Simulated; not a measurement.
# TmIn3Mg, r2SCAN: a self-consistent calculation at fixed positions

Program: an electronic-structure code (development build), plane waves with its own PAW datasets. The cell is a known structure type with other elements put in, at an estimated volume. It was generated, and needn't be a real material.

## Input

Lengths are in Å, energies in eV and positions fractional. Keys for the starting density, mixing and convergence are left out.

```yaml
crystal:
  lattice:
    - [0.0, 4.565372, 0.0]
    - [4.565372, 0.0, 0.0]
    - [2.282686, 2.282686, -6.147359]
  atoms:
    - { symbol: Tm, position: [0.0, 0.0, 0.0] }
    - { symbol: In, position: [0.6108, 0.6108, 0.7784] }
    - { symbol: In, position: [0.3892, 0.3892, 0.2216] }
    - { symbol: In, position: [0.75, 0.25, 0.5] }
    - { symbol: Mg, position: [0.25, 0.75, 0.5] }
kpoints:
  mp_grid: { grid: [4, 4, 3], shift: [0.5, 0.5, 0.5] }
magnetization:
  spin_polarized: false
scf:
  occupations: { method: fermi_dirac, width: 0.0148 }
  lower_state_search: standard
hamiltonian:
  pseudopotentials: { kind: paw }
  xc: r2scan
basis:
  ecutwfc: 500
```

## Result

- Free energy: -31685.3063 eV per cell, -6337.0613 eV per atom (its zero depends on the PAW datasets)
- Energy extrapolated to zero smearing: -31685.2941 eV per cell
- Valence electrons: 72
- k-points at the start of the run: 16
- Spin: not polarised

Electrons near each atom are the smooth valence density's integral over a sphere (radii in Å: Tm 1.40, In 1.40, Mg 1.40). The spheres may overlap, only waves up to 11 Å⁻¹ are summed, and the values aren't ionic charges.

| Atom | Electrons |
|---|---|
| Tm 1 | 20.74 |
| In 2 | 11.63 |
| In 3 | 11.63 |
| In 4 | 11.59 |
| Mg 5 | 8.96 |

Long-wave Fourier components of the smooth valence density, as its integral over the cell times exp(-iG·r), in electrons:

| h k l | d, Å | Re | Im |
|---|---|---|---|
| 0 0 1 | 6.147 | 4.38 | 0.00 |
| 0 1 0 | 4.280 | 3.58 | -1.55 |
| 0 1 1 | 4.280 | 3.57 | 1.55 |
| 1 0 0 | 4.280 | 3.58 | 1.55 |
| 1 0 1 | 4.280 | 3.57 | -1.55 |
| 1 1 1 | 3.228 | 17.1 | 0.00 |
| 1 -1 0 | 3.228 | 17.1 | 0.00 |
| 0 0 2 | 3.074 | 16.3 | 0.00 |
| 0 1 2 | 3.050 | 23.6 | -0.62 |
| 0 1 -1 | 3.050 | 23.6 | 0.62 |
| 1 0 2 | 3.050 | 23.6 | 0.62 |
| 1 0 -1 | 3.050 | 23.6 | -0.62 |
| 1 1 0 | 2.858 | 32.1 | 0.00 |
| 1 1 2 | 2.858 | 32.1 | 0.00 |

This state isn't known to be the ground state.
